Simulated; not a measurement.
# W2S8Pb2, r2SCAN: a self-consistent calculation at fixed positions

Program: an electronic-structure code (development build), plane waves with its own PAW datasets. The cell is a known structure type with other elements put in, at an estimated volume. It was generated, and needn't be a real material.

## Input

Lengths are in Å, energies in eV and positions fractional. Keys for the starting density, mixing and convergence are left out.

```yaml
crystal:
  lattice:
    - [0.0, 6.4410119, 0.0]
    - [6.4410119, 0.0, 0.0]
    - [3.22050595, 3.22050595, -7.09682382]
  atoms:
    - { symbol: W, position: [0.375, 0.125, 0.75] }
    - { symbol: W, position: [0.625, 0.875, 0.25] }
    - { symbol: S, position: [0.79, 0.61, 0.222] }
    - { symbol: S, position: [0.11, 0.988, 0.722] }
    - { symbol: S, position: [0.488, 0.168, 0.222] }
    - { symbol: S, position: [0.668, 0.29, 0.722] }
    - { symbol: S, position: [0.21, 0.39, 0.778] }
    - { symbol: S, position: [0.89, 0.012, 0.278] }
    - { symbol: S, position: [0.512, 0.832, 0.778] }
    - { symbol: S, position: [0.332, 0.71, 0.278] }
    - { symbol: Pb, position: [0.875, 0.625, 0.75] }
    - { symbol: Pb, position: [0.125, 0.375, 0.25] }
kpoints:
  mp_grid: { grid: [3, 3, 3], shift: [0.0, 0.0, 0.5] }
magnetization:
  spin_polarized: false
scf:
  occupations: { method: gaussian, width: 0.1592 }
  lower_state_search: "off"
hamiltonian:
  pseudopotentials: { kind: paw }
  xc: r2scan
basis:
  ecutwfc: 500
```

## Result

- Free energy: -51874.2214 eV per cell, -4322.8518 eV per atom (its zero depends on the PAW datasets)
- Energy extrapolated to zero smearing: -51874.1571 eV per cell
- Valence electrons: 104
- k-points at the start of the run: 6
- Spin: not polarised

Electrons near each atom are the smooth valence density's integral over a sphere (radii in Å: W 1.40, S 1.32, Pb 1.40). The spheres may overlap, only waves up to 11 Å⁻¹ are summed, and the values aren't ionic charges.

| Atom | Electrons |
|---|---|
| W 1 | 13.64 |
| W 2 | 13.64 |
| S 3 | 5.66 |
| S 4 | 5.66 |
| S 5 | 5.66 |
| S 6 | 5.66 |
| S 7 | 5.66 |
| S 8 | 5.66 |
| S 9 | 5.66 |
| S 10 | 5.66 |
| Pb 11 | 11.93 |
| Pb 12 | 11.93 |

Long-wave Fourier components of the smooth valence density, as its integral over the cell times exp(-iG·r), in electrons:

| h k l | d, Å | Re | Im |
|---|---|---|---|
| 0 1 0 | 5.865 | 4.78 | 0.00 |
| 0 1 1 | 5.865 | 4.78 | 0.00 |
| 1 0 0 | 5.865 | -4.78 | 0.00 |
| 1 0 1 | 5.865 | 4.78 | 0.00 |
| 1 1 0 | 3.833 | -33.5 | 0.00 |
| 1 1 2 | 3.833 | 33.5 | 0.00 |
| 1 -1 1 | 3.833 | 33.5 | 0.00 |
| 1 -1 -1 | 3.833 | -33.5 | 0.00 |
| 0 1 2 | 3.813 | -6.04 | 0.00 |
| 0 1 -1 | 3.813 | -6.04 | 0.00 |
| 1 0 2 | 3.813 | 6.04 | 0.00 |
| 1 0 -1 | 3.813 | -6.04 | 0.00 |
| 0 0 2 | 3.548 | -59.9 | 0.00 |
| 0 2 1 | 3.220 | 16.8 | 0.00 |

This state isn't known to be the ground state.
